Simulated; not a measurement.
# Co3GdGa2, revPBE: a self-consistent calculation at fixed positions

Program: an electronic-structure code (development build), plane waves with its own PAW datasets. The cell is a known structure type with other elements put in, then strained and with its atoms displaced. It was generated, and needn't be a real material.

## Input

Lengths are in Å, energies in eV and positions fractional. Keys for the starting density, mixing and convergence are left out.

```yaml
crystal:
  lattice:
    - [2.608499, 4.576681, -0.008052]
    - [-2.729676, 4.646643, -0.035668]
    - [0.01648, -0.015063, 3.285105]
  atoms:
    - { symbol: Co, position: [0.447868, 0.547221, 0.493714] }
    - { symbol: Co, position: [0.500112, 0.975072, 0.511931] }
    - { symbol: Co, position: [0.03674, 0.49389, 0.557673] }
    - { symbol: Gd, position: [0.012926, 0.012825, 0.080362] }
    - { symbol: Ga, position: [0.330961, 0.354624, 0.077543] }
    - { symbol: Ga, position: [0.621041, 0.699454, 0.948138] }
kpoints:
  mp_grid: { grid: [4, 4, 6], shift: [0.5, 0.5, 0.0] }
magnetization:
  spin_polarized: false
scf:
  occupations: { method: methfessel_paxton, width: 0.0336 }
  lower_state_search: "off"
hamiltonian:
  pseudopotentials: { kind: paw }
  xc: revpbe
basis:
  ecutwfc: 420
```

## Result

- Free energy: -32292.9140 eV per cell, -5382.1523 eV per atom (its zero depends on the PAW datasets)
- Energy extrapolated to zero smearing: -32292.9139 eV per cell
- Valence electrons: 95
- k-points at the start of the run: 48
- Spin: not polarised

Electrons near each atom are the smooth valence density's integral over a sphere (radii in Å: Co 1.39, Gd 1.40, Ga 1.40). The spheres may overlap, only waves up to 11 Å⁻¹ are summed, and the values aren't ionic charges.

| Atom | Electrons |
|---|---|
| Co 1 | 17.61 |
| Co 2 | 17.46 |
| Co 3 | 17.30 |
| Gd 4 | 15.99 |
| Ga 5 | 13.45 |
| Ga 6 | 13.41 |

Long-wave Fourier components of the smooth valence density, as its integral over the cell times exp(-iG·r), in electrons:

| h k l | d, Å | Re | Im |
|---|---|---|---|
| 0 1 0 | 4.672 | -10.6 | 6.77 |
| 1 1 0 | 4.610 | -9.68 | -1.10 |
| 1 0 0 | 4.567 | -13.8 | -11.3 |
| 0 0 1 | 3.285 | -11.4 | -1.76 |
| 0 1 -1 | 2.704 | 18.0 | 2.01 |
| 1 2 0 | 2.694 | 14.9 | -7.91 |
| 1 1 -1 | 2.687 | 7.74 | 7.30 |
| 1 0 1 | 2.672 | 6.08 | 3.75 |
| 0 1 1 | 2.670 | 5.90 | -9.68 |
| 1 -1 0 | 2.668 | 11.7 | 17.3 |
| 1 1 1 | 2.664 | 17.2 | -12.0 |
| 1 0 -1 | 2.662 | 15.9 | 5.60 |
| 2 1 0 | 2.634 | 15.1 | 2.49 |
| 0 2 0 | 2.336 | 29.8 | -0.16 |

This state isn't known to be the ground state.
